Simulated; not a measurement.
# C14Pt7Rb14, PBE: a self-consistent calculation at fixed positions

Program: an electronic-structure code (development build), plane waves with its own PAW datasets. The cell is a slab in vacuum. It was generated, and needn't be a real material.

## Input

Lengths are in Å, energies in eV and positions fractional. Keys for the starting density, mixing and convergence are left out.

```yaml
crystal:
  lattice:
    - [5.195409, 0.0, 0.0]
    - [-2.444299, -11.120382, 0.0]
    - [0.0, 0.0, 31.05908287]
  atoms:
    - { symbol: C, position: [0.911129, 0.822228, 0.29013096] }
    - { symbol: C, position: [0.706342, 0.412272, 0.35818148] }
    - { symbol: C, position: [0.506163, 0.986697, 0.4252476] }
    - { symbol: C, position: [0.288431, 0.566059, 0.49321078] }
    - { symbol: C, position: [0.092397, 0.142243, 0.55856194] }
    - { symbol: C, position: [0.881478, 0.71845, 0.62675205] }
    - { symbol: C, position: [0.675144, 0.29758, 0.69663017] }
    - { symbol: C, position: [0.968904, 0.930887, 0.27367196] }
    - { symbol: C, position: [0.758366, 0.510603, 0.34455571] }
    - { symbol: C, position: [0.547515, 0.087565, 0.40824334] }
    - { symbol: C, position: [0.332195, 0.6665, 0.47656322] }
    - { symbol: C, position: [0.141254, 0.246813, 0.54304] }
    - { symbol: C, position: [0.922282, 0.819049, 0.6109991] }
    - { symbol: C, position: [0.7199, 0.403562, 0.67869782] }
    - { symbol: Pt, position: [0.827359, 0.667193, 0.31664462] }
    - { symbol: Pt, position: [0.64373, 0.252191, 0.38324955] }
    - { symbol: Pt, position: [0.419442, 0.828626, 0.4505785] }
    - { symbol: Pt, position: [0.212309, 0.402434, 0.5181556] }
    - { symbol: Pt, position: [0.007722, 0.987288, 0.58503969] }
    - { symbol: Pt, position: [0.797381, 0.563108, 0.6542395] }
    - { symbol: Pt, position: [0.591383, 0.143651, 0.72175129] }
    - { symbol: Rb, position: [0.159522, 0.320333, 0.31917746] }
    - { symbol: Rb, position: [0.964327, 0.892231, 0.38826627] }
    - { symbol: Rb, position: [0.746493, 0.472186, 0.4548965] }
    - { symbol: Rb, position: [0.537287, 0.051163, 0.52092515] }
    - { symbol: Rb, position: [0.318394, 0.622139, 0.58890548] }
    - { symbol: Rb, position: [0.112601, 0.198143, 0.6566499] }
    - { symbol: Rb, position: [0.908438, 0.778882, 0.72632804] }
    - { symbol: Rb, position: [0.514481, 0.027079, 0.31304656] }
    - { symbol: Rb, position: [0.316052, 0.605735, 0.37915357] }
    - { symbol: Rb, position: [0.094512, 0.186884, 0.44732245] }
    - { symbol: Rb, position: [0.901868, 0.762176, 0.51458284] }
    - { symbol: Rb, position: [0.679914, 0.329345, 0.57997726] }
    - { symbol: Rb, position: [0.480385, 0.9168, 0.64817144] }
    - { symbol: Rb, position: [0.270547, 0.501442, 0.71628319] }
kpoints:
  mp_grid: { grid: [4, 2, 1], shift: [0.0, 0.5, 0.0] }
magnetization:
  spin_polarized: false
scf:
  occupations: { method: gaussian, width: 0.0156 }
  lower_state_search: "off"
hamiltonian:
  pseudopotentials: { kind: paw }
  xc: pbe
efield:
  axis: 3
  dipole_correction: true
basis:
  ecutwfc: 420
```

## Result

- Free energy: -136911.5103 eV per cell, -3911.7574 eV per atom (its zero depends on the PAW datasets)
- Energy extrapolated to zero smearing: -136911.5070 eV per cell
- Valence electrons: 308
- k-points at the start of the run: 4
- Spin: not polarised

Electrons near each atom are the smooth valence density's integral over a sphere (radii in Å: C 1.06, Pt 1.40, Rb 1.40). The spheres may overlap, only waves up to 11 Å⁻¹ are summed, and the values aren't ionic charges.

| Atom | Electrons |
|---|---|
| C 1 | 4.25 |
| C 2 | 4.63 |
| C 3 | 4.47 |
| C 4 | 4.45 |
| C 5 | 4.44 |
| C 6 | 4.52 |
| C 7 | 4.29 |
| C 8 | 3.93 |
| C 9 | 4.61 |
| C 10 | 4.40 |
| C 11 | 4.44 |
| C 12 | 4.46 |
| C 13 | 4.42 |
| C 14 | 4.30 |
| Pt 15 | 17.29 |
| Pt 16 | 17.32 |
| Pt 17 | 17.37 |
| Pt 18 | 17.41 |
| Pt 19 | 17.33 |
| Pt 20 | 17.42 |
| Pt 21 | 17.05 |
| Rb 22 | 7.46 |
| Rb 23 | 7.50 |
| Rb 24 | 7.50 |
| Rb 25 | 7.50 |
| Rb 26 | 7.50 |
| Rb 27 | 7.50 |
| Rb 28 | 7.45 |
| Rb 29 | 7.47 |
| Rb 30 | 7.50 |
| Rb 31 | 7.50 |
| Rb 32 | 7.50 |
| Rb 33 | 7.50 |
| Rb 34 | 7.49 |
| Rb 35 | 7.47 |

Long-wave Fourier components of the smooth valence density, as its integral over the cell times exp(-iG·r), in electrons:

| h k l | d, Å | Re | Im |
|---|---|---|---|
| 0 0 1 | 31.059 | -206 | 15.5 |
| 0 0 2 | 15.530 | 18.3 | -1.82 |
| 0 1 0 | 11.120 | -2.56 | -0.42 |
| 0 1 1 | 10.470 | 14.8 | 0.32 |
| 0 1 -1 | 10.470 | -10.1 | 0.90 |
| 0 0 3 | 10.353 | 62.0 | -16.0 |
| 0 1 2 | 9.041 | 0.34 | -2.00 |
| 0 1 -2 | 9.041 | 4.40 | -0.30 |
| 0 0 4 | 7.765 | -15.2 | 4.94 |
| 0 1 3 | 7.577 | -23.8 | 3.95 |
| 0 1 -3 | 7.577 | 4.88 | -0.39 |
| 0 1 4 | 6.366 | 5.54 | -1.93 |
| 0 1 -4 | 6.366 | -1.98 | -0.35 |
| 0 0 5 | 6.212 | -32.5 | 15.6 |

This state isn't known to be the ground state.
